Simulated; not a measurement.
# In3Au3Tm3, PBE: a self-consistent calculation at fixed positions

Program: an electronic-structure code (development build), plane waves with its own PAW datasets. The cell is a known structure type with other elements put in, then strained and with its atoms displaced. It was generated, and needn't be a real material.

## Input

Lengths are in Å, energies in eV and positions fractional. Keys for the starting density, mixing and convergence are left out.

```yaml
crystal:
  lattice:
    - [3.733982, 6.457928, 0.007314]
    - [-3.765622, 6.476195, -0.006185]
    - [0.007146, 0.000345, 3.950139]
  atoms:
    - { symbol: In, position: [0.739256, 0.265168, 0.013949] }
    - { symbol: In, position: [0.249498, 0.997985, 0.976822] }
    - { symbol: In, position: [0.002198, 0.750232, 0.992187] }
    - { symbol: Au, position: [0.013618, 0.997507, 0.498107] }
    - { symbol: Au, position: [0.321022, 0.352297, 0.011323] }
    - { symbol: Au, position: [0.669227, 0.671808, 0.989262] }
    - { symbol: Tm, position: [0.416753, 0.58699, 0.497118] }
    - { symbol: Tm, position: [0.604558, 0.996102, 0.498619] }
    - { symbol: Tm, position: [0.996741, 0.405898, 0.500979] }
kpoints:
  mp_grid: { grid: [3, 3, 5], shift: [0.5, 0.5, 0.5] }
magnetization:
  spin_polarized: false
scf:
  occupations: { method: fermi_dirac }
  lower_state_search: "off"
hamiltonian:
  pseudopotentials: { kind: paw }
  xc: pbe
basis:
  ecutwfc: 420
```

## Result

- Free energy: -94981.2639 eV per cell, -10553.4738 eV per atom (its zero depends on the PAW datasets)
- Energy extrapolated to zero smearing: -94980.6921 eV per cell
- Valence electrons: 165
- k-points at the start of the run: 23
- Spin: not polarised

Electrons near each atom are the smooth valence density's integral over a sphere (radii in Å: In 1.40, Au 1.40, Tm 1.40). The spheres may overlap, only waves up to 11 Å⁻¹ are summed, and the values aren't ionic charges.

| Atom | Electrons |
|---|---|
| In 1 | 11.66 |
| In 2 | 11.67 |
| In 3 | 11.67 |
| Au 4 | 18.14 |
| Au 5 | 17.99 |
| Au 6 | 18.00 |
| Tm 7 | 20.94 |
| Tm 8 | 20.89 |
| Tm 9 | 20.92 |

Long-wave Fourier components of the smooth valence density, as the integral over the cell of the density times exp(-iG·r), in electrons:

| h k l | d, Å | Re | Im |
|---|---|---|---|
| 0 1 0 | 6.502 | -5.20 | 1.57 |
| 1 0 0 | 6.474 | -1.76 | 0.62 |
| 1 1 0 | 6.467 | -1.46 | -0.87 |
| 0 0 1 | 3.950 | -12.3 | 0.39 |
| 1 -1 0 | 3.750 | 12.0 | 18.3 |
| 1 2 0 | 3.746 | 8.34 | 14.3 |
| 2 1 0 | 3.730 | 7.25 | -20.6 |
| 0 1 -1 | 3.380 | -5.27 | -0.07 |
| 1 0 1 | 3.377 | -5.55 | -0.78 |
| 0 1 1 | 3.371 | -10.1 | 2.53 |
| 1 1 1 | 3.371 | -4.28 | 0.27 |
| 1 1 -1 | 3.371 | -9.20 | 2.63 |
| 1 0 -1 | 3.367 | -6.08 | -2.31 |
| 0 2 0 | 3.251 | 24.3 | 5.20 |

This state isn't known to be the ground state. Spin polarisation was switched off, and a magnetic state may lie much lower.
